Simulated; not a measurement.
# Zn2P2O10, PBE: a self-consistent calculation at fixed positions

Program: an electronic-structure code (development build), plane waves with its own PAW datasets. The cell is a known structure type with other elements put in, then strained and with its atoms displaced. It was generated, and needn't be a real material.

## Input

Lengths are in Å, energies in eV and positions fractional. Keys for the starting density, mixing and convergence are left out.

```yaml
crystal:
  lattice:
    - [3.762999, 3.598947, -0.026378]
    - [3.853026, -3.691364, 0.00657]
    - [3.576148, -0.013889, -6.484156]
  atoms:
    - { symbol: Zn, position: [0.715668, 0.258222, 0.497741] }
    - { symbol: Zn, position: [0.266552, 0.729865, 0.997502] }
    - { symbol: P, position: [0.842264, 0.612207, 0.771237] }
    - { symbol: P, position: [0.593643, 0.825567, 0.261735] }
    - { symbol: O, position: [0.088087, 0.428175, 0.269102] }
    - { symbol: O, position: [0.442232, 0.062412, 0.754098] }
    - { symbol: O, position: [0.95778, 0.897516, 0.581313] }
    - { symbol: O, position: [0.907265, 0.938651, 0.074403] }
    - { symbol: O, position: [0.082156, 0.525067, 0.871444] }
    - { symbol: O, position: [0.558614, 0.100881, 0.3788] }
    - { symbol: O, position: [0.785761, 0.380904, 0.729022] }
    - { symbol: O, position: [0.333732, 0.782392, 0.257345] }
    - { symbol: O, position: [0.598941, 0.556963, 0.956452] }
    - { symbol: O, position: [0.561017, 0.55138, 0.444737] }
kpoints:
  mp_grid: { grid: [4, 4, 3], shift: [0.5, 0.0, 0.5] }
magnetization:
  spin_polarized: false
scf:
  occupations: { method: fermi_dirac }
  lower_state_search: "off"
hamiltonian:
  pseudopotentials: { kind: paw }
  xc: pbe
basis:
  ecutwfc: 420
```

## Result

- Free energy: -13807.1825 eV per cell, -986.2273 eV per atom (its zero depends on the PAW datasets)
- Energy extrapolated to zero smearing: -13806.8845 eV per cell
- Valence electrons: 94
- k-points at the start of the run: 24
- Spin: not polarised

Electrons near each atom are the smooth valence density's integral over a sphere (radii in Å: Zn 1.40, P 1.39, O 0.95). The spheres may overlap, only waves up to 11 Å⁻¹ are summed, and the values aren't ionic charges.

| Atom | Electrons |
|---|---|
| Zn 1 | 12.66 |
| Zn 2 | 11.70 |
| P 3 | 9.88 |
| P 4 | 8.41 |
| O 5 | 5.33 |
| O 6 | 5.40 |
| O 7 | 5.62 |
| O 8 | 5.59 |
| O 9 | 5.62 |
| O 10 | 5.50 |
| O 11 | 5.87 |
| O 12 | 5.94 |
| O 13 | 5.93 |
| O 14 | 5.87 |

Long-wave Fourier components of the smooth valence density, as its integral over the cell times exp(-iG·r), in electrons:

| h k l | d, Å | Re | Im |
|---|---|---|---|
| 0 0 1 | 6.475 | -1.26 | 0.04 |
| 0 1 0 | 4.980 | -7.33 | 8.37 |
| 0 1 1 | 4.877 | -0.49 | 17.0 |
| 1 0 0 | 4.854 | -5.95 | 8.64 |
| 1 0 1 | 4.800 | 0.09 | -14.0 |
| 1 1 1 | 3.805 | -0.38 | -5.04 |
| 1 -1 0 | 3.644 | -22.0 | -2.79 |
| 0 1 -1 | 3.404 | -10.2 | 23.8 |
| 1 0 -1 | 3.348 | 13.0 | -22.4 |
| 1 1 0 | 3.329 | 16.2 | 0.91 |
| 0 1 2 | 3.306 | 1.55 | -8.44 |
| 1 0 2 | 3.296 | 0.13 | -4.86 |
| 0 0 2 | 3.237 | 8.31 | 8.76 |
| 1 1 2 | 3.234 | 34.1 | -0.82 |

This state isn't known to be the ground state.
